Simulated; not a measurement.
# CdCa2N2, r2SCAN: a self-consistent calculation at fixed positions

Program: an electronic-structure code (development build), plane waves with its own PAW datasets. The cell is disordered. It was generated, and needn't be a real material.

## Input

Lengths are in Å, energies in eV and positions fractional. Keys for the starting density, mixing and convergence are left out.

```yaml
crystal:
  lattice:
    - [4.817328, -0.253033, -0.039963]
    - [-0.203658, 3.945941, -0.066341]
    - [-0.66503, -0.703735, 4.925667]
  atoms:
    - { symbol: Cd, position: [0.76908, 0.186406, 0.176507] }
    - { symbol: Ca, position: [0.279391, 0.932705, 0.414072] }
    - { symbol: Ca, position: [0.765651, 0.573363, 0.722103] }
    - { symbol: "N", position: [0.380612, 0.873595, 0.902968] }
    - { symbol: "N", position: [0.082194, 0.131097, 0.869325] }
kpoints:
  mp_grid: { grid: [4, 5, 4], shift: [0.0, 0.0, 0.0] }
magnetization:
  spin_polarized: false
scf:
  occupations: { method: fermi_dirac, width: 0.0737 }
  lower_state_search: "off"
hamiltonian:
  pseudopotentials: { kind: paw }
  xc: r2scan
basis:
  ecutwfc: 500
```

## Result

- Free energy: -12679.9312 eV per cell, -2535.9862 eV per atom (its zero depends on the PAW datasets)
- Energy extrapolated to zero smearing: -12679.9180 eV per cell
- Valence electrons: 50
- k-points at the start of the run: 42
- Spin: not polarised

Electrons near each atom are the smooth valence density's integral over a sphere (radii in Å: Cd 1.40, Ca 1.40, N 1.02). The spheres may overlap, only waves up to 11 Å⁻¹ are summed, and the values aren't ionic charges.

| Atom | Electrons |
|---|---|
| Cd 1 | 18.95 |
| Ca 2 | 8.48 |
| Ca 3 | 8.53 |
| N 4 | 4.58 |
| N 5 | 4.57 |

Long-wave Fourier components of the smooth valence density, as its integral over the cell times exp(-iG·r), in electrons:

| h k l | d, Å | Re | Im |
|---|---|---|---|
| 0 0 1 | 4.906 | 6.31 | -5.84 |
| 1 0 0 | 4.743 | 2.01 | 11.7 |
| 0 1 0 | 3.876 | 11.7 | -8.64 |
| 1 0 -1 | 3.701 | -5.23 | 6.89 |
| 0 1 -1 | 3.321 | 15.2 | 1.77 |
| 1 -1 0 | 3.206 | -13.7 | -1.96 |
| 1 0 1 | 3.179 | 7.94 | 7.18 |
| 1 1 0 | 2.831 | 11.5 | -12.5 |
| 0 1 1 | 2.822 | -9.43 | -16.0 |
| 1 -1 1 | 2.728 | 4.06 | 21.7 |
| 1 1 -1 | 2.713 | -3.52 | 15.8 |
| 1 -1 -1 | 2.642 | -10.0 | -5.21 |
| 0 0 2 | 2.453 | -8.61 | -1.43 |
| 2 0 0 | 2.372 | -17.7 | 5.59 |

This state isn't known to be the ground state.
